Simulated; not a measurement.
# Ga12Ti4, PBE: a self-consistent calculation at fixed positions

Program: an electronic-structure code (development build), plane waves with its own PAW datasets. The cell is strained, with displaced atoms. It was generated, and needn't be a real material.

## Input

Lengths are in Å, energies in eV and positions fractional. Keys for the starting density, mixing and convergence are left out.

```yaml
crystal:
  lattice:
    - [1.924537, 2.02117, 4.347944]
    - [5.681549, -1.883882, -4.367564]
    - [2.015794, 5.840475, -4.290777]
  atoms:
    - { symbol: Ga, position: [0.403307, 0.042503, 0.293615] }
    - { symbol: Ga, position: [0.881641, 0.649818, 0.213184] }
    - { symbol: Ga, position: [0.081323, 0.422677, 0.714577] }
    - { symbol: Ga, position: [0.628679, 0.895439, 0.744912] }
    - { symbol: Ga, position: [0.265633, 0.110153, 0.631098] }
    - { symbol: Ga, position: [0.756614, 0.607328, 0.611588] }
    - { symbol: Ga, position: [0.932066, 0.311242, 0.115105] }
    - { symbol: Ga, position: [0.4551, 0.825168, 0.152179] }
    - { symbol: Ga, position: [0.52252, 0.157504, 0.918133] }
    - { symbol: Ga, position: [0.033816, 0.689997, 0.890891] }
    - { symbol: Ga, position: [0.323187, 0.461645, 0.421052] }
    - { symbol: Ga, position: [0.809297, 0.982336, 0.328107] }
    - { symbol: Ti, position: [0.988749, 0.009254, 0.997204] }
    - { symbol: Ti, position: [0.476699, 0.467603, 0.002053] }
    - { symbol: Ti, position: [0.679209, 0.226033, 0.52817] }
    - { symbol: Ti, position: [0.389248, 0.756882, 0.523008] }
kpoints:
  mp_grid: { grid: [4, 3, 3], shift: [0.0, 0.0, 0.5] }
magnetization:
  spin_polarized: false
scf:
  occupations: { method: fermi_dirac }
  lower_state_search: "off"
hamiltonian:
  pseudopotentials: { kind: paw }
  xc: pbe
basis:
  ecutwfc: 420
```

## Result

- Free energy: -55392.4407 eV per cell, -3462.0275 eV per atom (its zero depends on the PAW datasets)
- Energy extrapolated to zero smearing: -55392.2989 eV per cell
- Valence electrons: 204
- k-points at the start of the run: 19
- Spin: not polarised

Electrons near each atom are the smooth valence density's integral over a sphere (radii in Å: Ga 1.40, Ti 1.40). The spheres may overlap, only waves up to 11 Å⁻¹ are summed, and the values aren't ionic charges.

| Atom | Electrons |
|---|---|
| Ga 1 | 12.60 |
| Ga 2 | 12.09 |
| Ga 3 | 12.28 |
| Ga 4 | 12.35 |
| Ga 5 | 12.43 |
| Ga 6 | 12.26 |
| Ga 7 | 12.21 |
| Ga 8 | 12.44 |
| Ga 9 | 12.33 |
| Ga 10 | 12.14 |
| Ga 11 | 12.24 |
| Ga 12 | 12.51 |
| Ti 13 | 10.96 |
| Ti 14 | 10.70 |
| Ti 15 | 11.23 |
| Ti 16 | 11.54 |

Long-wave Fourier components of the smooth valence density, as its integral over the cell times exp(-iG·r), in electrons:

| h k l | d, Å | Re | Im |
|---|---|---|---|
| 0 0 1 | 7.058 | -1.18 | 0.02 |
| 0 1 0 | 6.630 | 8.91 | 4.50 |
| 0 1 1 | 5.937 | 7.52 | -9.26 |
| 1 0 0 | 4.909 | -12.9 | 6.76 |
| 1 -1 0 | 4.681 | -13.5 | 4.26 |
| 1 -1 -1 | 4.336 | -8.46 | -9.84 |
| 0 1 -1 | 4.178 | -1.32 | 8.84 |
| 1 0 1 | 4.096 | 20.3 | 7.75 |
| 1 0 -1 | 3.968 | 11.9 | 2.39 |
| 0 1 2 | 3.673 | -12.9 | -4.14 |
| 1 -1 1 | 3.576 | 4.19 | -7.36 |
| 0 0 2 | 3.529 | 1.89 | -13.4 |
| 0 2 1 | 3.489 | 0.68 | -0.05 |
| 1 1 0 | 3.474 | -26.9 | 5.25 |

This state isn't known to be the ground state.
